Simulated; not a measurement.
# Pb2Ce2, PBE: a self-consistent calculation at fixed positions

Program: an electronic-structure code (development build), plane waves with its own PAW datasets. The cell is a known structure type with other elements put in, at an estimated volume. It was generated, and needn't be a real material.

## Input

Lengths are in Å, energies in eV and positions fractional. Keys for the starting density, mixing and convergence are left out.

```yaml
crystal:
  lattice:
    - [0.0, 4.721045, 0.0]
    - [4.721045, 0.0, 0.0]
    - [2.360522, 2.360522, -5.422139]
  atoms:
    - { symbol: Pb, position: [0.5, 0.5, 0.0] }
    - { symbol: Pb, position: [0.25, 0.75, 0.5] }
    - { symbol: Ce, position: [0.0, 0.0, 0.0] }
    - { symbol: Ce, position: [0.75, 0.25, 0.5] }
kpoints:
  mp_grid: { grid: [4, 4, 4], shift: [0.0, 0.0, 0.0] }
magnetization:
  spin_polarized: false
scf:
  occupations: { method: methfessel_paxton, width: 0.028 }
  lower_state_search: "off"
hamiltonian:
  pseudopotentials: { kind: paw }
  xc: pbe
basis:
  ecutwfc: 420
```

## Result

- Free energy: -36965.4431 eV per cell, -9241.3608 eV per atom (its zero depends on the PAW datasets)
- Energy extrapolated to zero smearing: -36965.4428 eV per cell
- Valence electrons: 52
- k-points at the start of the run: 13
- Spin: not polarised

Electrons near each atom are the smooth valence density's integral over a sphere (radii in Å: Pb 1.40, Ce 1.40). The spheres may overlap, only waves up to 11 Å⁻¹ are summed, and the values aren't ionic charges.

| Atom | Electrons |
|---|---|
| Pb 1 | 12.12 |
| Pb 2 | 12.12 |
| Ce 3 | 9.33 |
| Ce 4 | 9.33 |

Long-wave Fourier components of the smooth valence density, as its integral over the cell times exp(-iG·r), in electrons:

| h k l | d, Å | Re | Im |
|---|---|---|---|
| 0 1 1 | 4.329 | -2.86 | -2.86 |
| 1 0 1 | 4.329 | -2.86 | 2.86 |
| 0 1 0 | 4.329 | -2.86 | 2.86 |
| 1 0 0 | 4.329 | -2.86 | -2.86 |
| 0 1 2 | 2.870 | -2.99 | 2.99 |
| 0 1 -1 | 2.870 | -2.99 | -2.99 |
| 1 0 2 | 2.870 | -2.99 | -2.99 |
| 1 0 -1 | 2.870 | -2.99 | 2.99 |
| 1 1 2 | 2.843 | 22.3 | 0.00 |
| 1 -1 1 | 2.843 | 22.3 | 0.00 |
| 1 -1 -1 | 2.843 | 22.3 | 0.00 |
| 1 1 0 | 2.843 | 22.3 | 0.00 |
| 0 0 2 | 2.711 | 21.0 | 0.00 |
| 0 2 1 | 2.361 | 16.4 | 0.00 |

This state isn't known to be the ground state.
